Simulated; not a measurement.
# Y, a composed functional: a self-consistent calculation at fixed positions

Program: an electronic-structure code (development build), plane waves with its own PAW datasets. The system is an isolated atom, molecule or cluster in a periodic box.

## Input

Lengths are in Å, energies in eV and positions fractional. Keys for the starting density, mixing and convergence are left out.

```yaml
crystal:
  lattice:
    - [10.462126, 0.0, 0.0]
    - [0.0, 10.462126, 0.0]
    - [0.0, 0.0, 10.462126]
  atoms:
    - { symbol: "Y", position: [0.5, 0.5, 0.5], spin: 1.0 }
kpoints:
  mp_grid: { grid: [1, 1, 1], shift: [0.0, 0.0, 0.0] }
magnetization:
  spin_polarized: true
scf:
  occupations: { method: fermi_dirac }
hamiltonian:
  pseudopotentials: { kind: paw }
  xc: { exchange: { pbe: 0.46, b88: 0.54 }, correlation: pbesol }
basis:
  ecutwfc: 420
```

## Result

- Free energy: -3859.4403 eV per cell, -3859.4403 eV per atom (its zero depends on the PAW datasets)
- Energy extrapolated to zero smearing: -3859.3872 eV per cell
- Valence electrons: 11
- k-points at the start of the run: 1 (the crystal's symmetry wasn't imposed)
- Spin: collinear
- Total spin moment of the cell: about 1.0 μB

Electrons near each atom are the smooth valence density's integral over a sphere (radii in Å: Y 1.40). The spheres may overlap, only waves up to 11 Å⁻¹ are summed, and the values aren't ionic charges. The spin moments are the program's own, from other spheres that don't overlap.

| Atom | Electrons | Spin moment, μB |
|---|---|---|
| Y 1 | 8.71 | 0.96 |

Long-wave Fourier components of the smooth valence density, as its integral over the cell times exp(-iG·r), in electrons:

| h k l | d, Å | Re | Im |
|---|---|---|---|
| 0 0 1 | 10.462 | -10.1 | 0.00 |
| 0 1 0 | 10.462 | -10.0 | 0.00 |
| 1 0 0 | 10.462 | -10.0 | 0.00 |
| 0 1 1 | 7.398 | 9.27 | 0.00 |
| 0 1 -1 | 7.398 | 9.27 | 0.00 |
| 1 0 1 | 7.398 | 9.27 | 0.00 |
| 1 0 -1 | 7.398 | 9.27 | 0.00 |
| 1 1 0 | 7.398 | 9.25 | 0.00 |
| 1 -1 0 | 7.398 | 9.25 | 0.00 |
| 1 1 1 | 6.040 | -8.59 | 0.00 |
| 1 1 -1 | 6.040 | -8.59 | 0.00 |
| 1 -1 1 | 6.040 | -8.59 | 0.00 |
| 1 -1 -1 | 6.040 | -8.59 | 0.00 |
| 0 0 2 | 5.231 | 8.10 | 0.00 |

This state isn't known to be the ground state.
